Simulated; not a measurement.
# Br6In2, r2SCAN: a self-consistent calculation at fixed positions

Program: an electronic-structure code (development build), plane waves with its own PAW datasets. The cell is a known structure type with other elements put in, then strained and with its atoms displaced. It was generated, and needn't be a real material.

## Input

Lengths are in Å, energies in eV and positions fractional. Keys for the starting density, mixing and convergence are left out.

```yaml
crystal:
  lattice:
    - [3.185083, 5.505684, 0.047591]
    - [3.194831, -5.511317, -0.072817]
    - [2.101916, -0.07053, -6.310386]
  atoms:
    - { symbol: Br, position: [0.434399, 0.100592, 0.235849] }
    - { symbol: Br, position: [0.992057, 0.585677, 0.791988] }
    - { symbol: Br, position: [0.618149, 0.946103, 0.782744] }
    - { symbol: Br, position: [0.042271, 0.381311, 0.224456] }
    - { symbol: Br, position: [0.203298, 0.2032, 0.800678] }
    - { symbol: Br, position: [0.796691, 0.798581, 0.226002] }
    - { symbol: In, position: [0.190345, 0.853535, 0.023744] }
    - { symbol: In, position: [0.865674, 0.167836, 0.023191] }
kpoints:
  mp_grid: { grid: [4, 4, 3], shift: [0.5, 0.0, 0.5] }
magnetization:
  spin_polarized: false
scf:
  occupations: { method: fermi_dirac, width: 0.022 }
  lower_state_search: "off"
hamiltonian:
  pseudopotentials: { kind: paw }
  xc: r2scan
basis:
  ecutwfc: 500
```

## Result

- Free energy: -27983.0697 eV per cell, -3497.8837 eV per atom (its zero depends on the PAW datasets)
- Energy extrapolated to zero smearing: -27983.0697 eV per cell
- Valence electrons: 68
- k-points at the start of the run: 24
- Spin: not polarised

Electrons near each atom are the smooth valence density's integral over a sphere (radii in Å: Br 1.40, In 1.40). The spheres may overlap, only waves up to 11 Å⁻¹ are summed, and the values aren't ionic charges.

| Atom | Electrons |
|---|---|
| Br 1 | 6.24 |
| Br 2 | 6.30 |
| Br 3 | 6.21 |
| Br 4 | 6.55 |
| Br 5 | 6.43 |
| Br 6 | 6.41 |
| In 7 | 11.72 |
| In 8 | 12.33 |

Long-wave Fourier components of the smooth valence density, as the integral over the cell of the density times exp(-iG·r), in electrons:

| h k l | d, Å | Re | Im |
|---|---|---|---|
| 0 0 1 | 6.301 | 28.6 | -3.61 |
| 1 -1 0 | 5.508 | -10.7 | 2.71 |
| 1 0 0 | 5.311 | 15.4 | -1.54 |
| 0 1 0 | 5.288 | 15.4 | -3.03 |
| 0 1 1 | 4.793 | 9.89 | -3.01 |
| 1 0 1 | 4.742 | 13.8 | -2.76 |
| 1 -1 -1 | 4.192 | -6.27 | 1.40 |
| 1 -1 1 | 4.103 | -8.95 | 1.20 |
| 1 0 -1 | 3.608 | 8.41 | -1.25 |
| 0 1 -1 | 3.572 | 10.4 | 0.33 |
| 0 0 2 | 3.150 | -2.01 | -2.32 |
| 1 1 1 | 3.146 | 11.1 | -5.35 |
| 2 -1 0 | 3.146 | -16.9 | 5.59 |
| 0 1 2 | 3.136 | 6.15 | -1.63 |

This state isn't known to be the ground state.
